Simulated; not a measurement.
# Mn2, PBE: a self-consistent calculation at fixed positions

Program: an electronic-structure code (development build), plane waves with its own PAW datasets. The system is an isolated atom, molecule or cluster in a periodic box.

## Input

Lengths are in Å, energies in eV and positions fractional. Keys for the starting density, mixing and convergence are left out.

```yaml
crystal:
  lattice:
    - [9.642042, 0.0, 0.0]
    - [0.0, 12.440215, 0.0]
    - [0.0, 0.0, 9.064455]
  atoms:
    - { symbol: Mn, position: [0.638569, 0.863258, 0.515619] }
    - { symbol: Mn, position: [0.560211, 0.616931, 0.579281] }
kpoints:
  mp_grid: { grid: [1, 1, 1], shift: [0.0, 0.0, 0.0] }
magnetization:
  spin_polarized: false
scf:
  occupations: { method: fermi_dirac, width: 0.0422 }
  lower_state_search: "off"
hamiltonian:
  pseudopotentials: { kind: paw }
  xc: pbe
basis:
  ecutwfc: 420
```

## Result

- Free energy: -7782.6754 eV per cell, -3891.3377 eV per atom (its zero depends on the PAW datasets)
- Energy extrapolated to zero smearing: -7782.5120 eV per cell
- Valence electrons: 30
- k-points at the start of the run: 1
- Spin: not polarised

Electrons near each atom are the smooth valence density's integral over a sphere (radii in Å: Mn 1.40). The spheres may overlap, only waves up to 11 Å⁻¹ are summed, and the values aren't ionic charges.

| Atom | Electrons |
|---|---|
| Mn 1 | 13.72 |
| Mn 2 | 13.72 |

Long-wave Fourier components of the smooth valence density, as its integral over the cell times exp(-iG·r), in electrons:

| h k l | d, Å | Re | Im |
|---|---|---|---|
| 0 1 0 | 12.440 | -1.31 | 21.0 |
| 1 0 0 | 9.642 | -22.5 | 16.2 |
| 0 0 1 | 9.065 | -26.7 | 8.19 |
| 1 1 0 | 7.621 | -7.92 | -12.6 |
| 1 -1 0 | 7.621 | 15.3 | 18.7 |
| 0 1 1 | 7.326 | -5.46 | -22.7 |
| 0 1 -1 | 7.326 | 5.58 | -14.8 |
| 1 0 1 | 6.604 | 16.4 | -21.7 |
| 1 0 -1 | 6.604 | 23.3 | -7.89 |
| 0 2 0 | 6.220 | -1.02 | -0.13 |
| 1 1 1 | 5.833 | 13.9 | 11.9 |
| 1 1 -1 | 5.833 | 2.46 | 9.10 |
| 1 -1 1 | 5.833 | -16.6 | -11.0 |
| 1 -1 -1 | 5.833 | -9.54 | -23.3 |

This state isn't known to be the ground state.
